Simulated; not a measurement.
# Ce2Rh4, PBEsol +U: a self-consistent calculation at fixed positions

Program: an electronic-structure code (development build), plane waves with its own PAW datasets. The cell is a known structure type with other elements put in, at an estimated volume. It was generated, and needn't be a real material.

## Input

Lengths are in Å, energies in eV and positions fractional. Keys for the starting density, mixing and convergence are left out.

```yaml
crystal:
  lattice:
    - [0.0, 3.829358, 3.829358]
    - [3.829358, 0.0, 3.829358]
    - [3.829358, 3.829358, 0.0]
  atoms:
    - { symbol: Ce, position: [0.0, 0.0, 0.0] }
    - { symbol: Ce, position: [0.25, 0.25, 0.25] }
    - { symbol: Rh, position: [0.625, 0.625, 0.625] }
    - { symbol: Rh, position: [0.125, 0.625, 0.625] }
    - { symbol: Rh, position: [0.625, 0.625, 0.125] }
    - { symbol: Rh, position: [0.625, 0.125, 0.625] }
kpoints:
  mp_grid: { grid: [4, 4, 4], shift: [0.0, 0.0, 0.0] }
magnetization:
  spin_polarized: true
  magnetic_field: -114.3
scf:
  occupations: { method: fermi_dirac, width: 0.0181 }
hamiltonian:
  pseudopotentials: { kind: paw }
  xc: pbesol
  hubbard:
    projectors: all-electron-ortho-atomic
    sites:
      - { species: Ce, l: f, u_eff: 2.13 }
      - { species: Rh, l: d, u_eff: 1.75 }
basis:
  ecutwfc: 420
```

## Result

- Free energy: -38321.8929 eV per cell, -6386.9822 eV per atom (its zero depends on the PAW datasets)
- Energy extrapolated to zero smearing: -38321.8904 eV per cell
- Valence electrons: 92
- k-points at the start of the run: 36 (the crystal's symmetry wasn't imposed)
- Spin: collinear
- Total spin moment of the cell: about -1.9 μB

Electrons near each atom are the smooth valence density's integral over a sphere (radii in Å: Ce 1.40, Rh 1.40). The spheres may overlap, only waves up to 11 Å⁻¹ are summed, and the values aren't ionic charges. The spin moments are the program's own, from other spheres that don't overlap.

| Atom | Electrons | Spin moment, μB |
|---|---|---|
| Ce 1 | 9.40 | -0.94 |
| Ce 2 | 9.40 | -0.94 |
| Rh 3 | 16.35 | 0.01 |
| Rh 4 | 16.35 | 0.01 |
| Rh 5 | 16.35 | 0.01 |
| Rh 6 | 16.35 | 0.01 |

Long-wave Fourier components of the smooth valence density, as its integral over the cell times exp(-iG·r), in electrons:

| h k l | d, Å | Re | Im |
|---|---|---|---|
| 0 0 1 | 4.422 | -11.9 | 11.9 |
| 0 1 0 | 4.422 | -11.9 | 11.9 |
| 1 0 0 | 4.422 | -11.9 | 11.9 |
| 1 1 1 | 4.422 | -11.9 | -11.9 |
| 0 1 -1 | 2.708 | 7.43 | 0.00 |
| 1 0 -1 | 2.708 | 7.43 | 0.00 |
| 1 1 2 | 2.708 | 7.43 | 0.00 |
| 1 2 1 | 2.708 | 7.43 | 0.00 |
| 1 -1 0 | 2.708 | 7.43 | 0.00 |
| 2 1 1 | 2.708 | 7.43 | 0.00 |
| 0 1 2 | 2.309 | 14.1 | 14.1 |
| 0 2 1 | 2.309 | 14.1 | 14.1 |
| 1 0 2 | 2.309 | 14.1 | 14.1 |
| 1 1 -1 | 2.309 | 14.1 | -14.1 |

This state isn't known to be the ground state. An open f shell has many self-consistent states, and a run often ends in a higher one.
